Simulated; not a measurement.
# Se8Br5Tl, r2SCAN: a self-consistent calculation at fixed positions

Program: an electronic-structure code (development build), plane waves with its own PAW datasets. The cell is a known structure type with other elements put in, at an estimated volume. It was generated, and needn't be a real material.

## Input

Lengths are in Å, energies in eV and positions fractional. Keys for the starting density, mixing and convergence are left out.

```yaml
crystal:
  lattice:
    - [0.0, 3.920963, 0.0]
    - [10.1995, -1.960481, 0.0]
    - [2.475338, 0.0, -9.435434]
  atoms:
    - { symbol: Se, position: [0.9262, 0.8524, 0.6613] }
    - { symbol: Se, position: [0.0738, 0.1476, 0.3387] }
    - { symbol: Br, position: [0.7954, 0.5908, 0.8336] }
    - { symbol: Br, position: [0.2046, 0.4092, 0.1664] }
    - { symbol: Se, position: [0.6681, 0.3362, 0.007] }
    - { symbol: Se, position: [0.3319, 0.6638, 0.993] }
    - { symbol: Br, position: [0.1571, 0.3142, 0.5181] }
    - { symbol: Br, position: [0.8429, 0.6858, 0.4819] }
    - { symbol: Se, position: [0.585, 0.17, 0.6789] }
    - { symbol: Se, position: [0.415, 0.83, 0.3211] }
    - { symbol: Se, position: [0.2604, 0.5208, 0.6575] }
    - { symbol: Se, position: [0.7396, 0.4792, 0.3425] }
    - { symbol: Br, position: [0.5, 0.0, 0.5] }
    - { symbol: Tl, position: [0.0, 0.0, 0.0] }
kpoints:
  mp_grid: { grid: [5, 2, 2], shift: [0.5, 0.0, 0.5] }
magnetization:
  spin_polarized: false
scf:
  occupations: { method: methfessel_paxton, width: 0.0431 }
  lower_state_search: "off"
hamiltonian:
  pseudopotentials: { kind: paw }
  xc: r2scan
basis:
  ecutwfc: 500
```

## Result

- Free energy: -69235.5520 eV per cell, -4945.3966 eV per atom (its zero depends on the PAW datasets)
- Energy extrapolated to zero smearing: -69235.5524 eV per cell
- Valence electrons: 176
- k-points at the start of the run: 10
- Spin: not polarised

Electrons near each atom are the smooth valence density's integral over a sphere (radii in Å: Se 1.40, Br 1.40, Tl 1.40). The spheres may overlap, only waves up to 11 Å⁻¹ are summed, and the values aren't ionic charges.

| Atom | Electrons |
|---|---|
| Se 1 | 14.80 |
| Se 2 | 14.80 |
| Br 3 | 5.99 |
| Br 4 | 5.99 |
| Se 5 | 14.76 |
| Se 6 | 14.76 |
| Br 7 | 6.00 |
| Br 8 | 6.00 |
| Se 9 | 14.76 |
| Se 10 | 14.76 |
| Se 11 | 14.73 |
| Se 12 | 14.73 |
| Br 13 | 5.99 |
| Tl 14 | 11.07 |

Long-wave Fourier components of the smooth valence density, as its integral over the cell times exp(-iG·r), in electrons:

| h k l | d, Å | Re | Im |
|---|---|---|---|
| 0 1 0 | 9.866 | -10.4 | 0.00 |
| 0 0 1 | 9.435 | -16.1 | 0.00 |
| 0 1 1 | 7.892 | -15.2 | 0.00 |
| 0 1 -1 | 6.090 | -4.34 | 0.00 |
| 0 2 0 | 4.933 | 3.25 | 0.00 |
| 0 2 1 | 4.913 | 9.21 | 0.00 |
| 0 1 2 | 4.751 | -8.06 | 0.00 |
| 0 0 2 | 4.718 | 6.25 | 0.00 |
| 0 2 -1 | 3.977 | -14.3 | 0.00 |
| 0 2 2 | 3.946 | 4.41 | 0.00 |
| 0 1 -2 | 3.889 | -1.03 | 0.00 |
| 1 0 0 | 3.846 | -1.81 | 0.00 |
| 1 -1 0 | 3.846 | -1.82 | 0.00 |
| 1 0 1 | 3.624 | -9.16 | 0.00 |

This state isn't known to be the ground state.
